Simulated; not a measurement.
# La4Ge4, r2SCAN +U: a self-consistent calculation at fixed positions

Program: an electronic-structure code (development build), plane waves with its own PAW datasets. The cell is a known structure type with other elements put in, then strained and with its atoms displaced. It was generated, and needn't be a real material.

## Input

Lengths are in Å, energies in eV and positions fractional. Keys for the starting density, mixing and convergence are left out.

```yaml
crystal:
  lattice:
    - [8.807127, -0.021396, -0.086884]
    - [-0.010187, 4.085566, -0.045788]
    - [-0.062416, -0.069084, 6.208982]
  atoms:
    - { symbol: La, position: [0.180477, 0.238882, 0.12085] }
    - { symbol: La, position: [0.321543, 0.759226, 0.601284] }
    - { symbol: La, position: [0.685494, 0.25994, 0.381897] }
    - { symbol: La, position: [0.826087, 0.75134, 0.88543] }
    - { symbol: Ge, position: [0.036145, 0.252389, 0.609884] }
    - { symbol: Ge, position: [0.467526, 0.748557, 0.112059] }
    - { symbol: Ge, position: [0.52417, 0.253946, 0.892703] }
    - { symbol: Ge, position: [0.966396, 0.754641, 0.38384] }
kpoints:
  mp_grid: { grid: [2, 5, 3], shift: [0.0, 0.0, 0.0] }
magnetization:
  spin_polarized: false
scf:
  occupations: { method: fermi_dirac, width: 0.0265 }
  lower_state_search: "off"
hamiltonian:
  pseudopotentials: { kind: paw }
  xc: r2scan
  hubbard:
    projectors: all-electron-ortho-atomic
    sites: [{ species: La, l: d, u_eff: 4.42 }]
basis:
  ecutwfc: 500
```

## Result

- Free energy: -42262.9796 eV per cell, -5282.8724 eV per atom (its zero depends on the PAW datasets)
- Energy extrapolated to zero smearing: -42262.9671 eV per cell
- Valence electrons: 100
- k-points at the start of the run: 16
- Spin: not polarised

Electrons near each atom are the smooth valence density's integral over a sphere (radii in Å: La 1.40, Ge 1.40). The spheres may overlap, only waves up to 11 Å⁻¹ are summed, and the values aren't ionic charges.

| Atom | Electrons |
|---|---|
| La 1 | 8.13 |
| La 2 | 8.13 |
| La 3 | 8.14 |
| La 4 | 8.10 |
| Ge 5 | 13.12 |
| Ge 6 | 13.14 |
| Ge 7 | 13.13 |
| Ge 8 | 13.15 |

Eigenvalues of the Hubbard occupation matrices (for one spin):

- La 1 5d: 0.13 0.17 0.19 0.20 0.23
- La 2 5d: 0.14 0.17 0.19 0.19 0.21
- La 3 5d: 0.12 0.17 0.19 0.21 0.22
- La 4 5d: 0.14 0.17 0.18 0.20 0.21

Long-wave Fourier components of the smooth valence density, as its integral over the cell times exp(-iG·r), in electrons:

| h k l | d, Å | Re | Im |
|---|---|---|---|
| 1 0 0 | 8.806 | 0.32 | -0.90 |
| 0 0 1 | 6.207 | -0.18 | -1.64 |
| 1 0 -1 | 5.122 | -27.4 | 0.25 |
| 1 0 1 | 5.026 | -26.7 | 0.19 |
| 2 0 0 | 4.403 | 26.5 | 1.58 |
| 0 1 0 | 4.085 | 0.21 | -0.11 |
| 1 -1 0 | 3.713 | 1.44 | -0.91 |
| 1 1 0 | 3.698 | -0.05 | -0.67 |
| 2 0 -1 | 3.626 | 1.10 | 0.45 |
| 2 0 1 | 3.558 | 1.76 | 1.31 |
| 0 1 -1 | 3.448 | -14.6 | 0.12 |
| 0 1 1 | 3.378 | 14.5 | -0.36 |
| 1 1 -1 | 3.218 | -5.25 | 2.04 |
| 1 -1 1 | 3.203 | 5.94 | -0.57 |

This state isn't known to be the ground state.
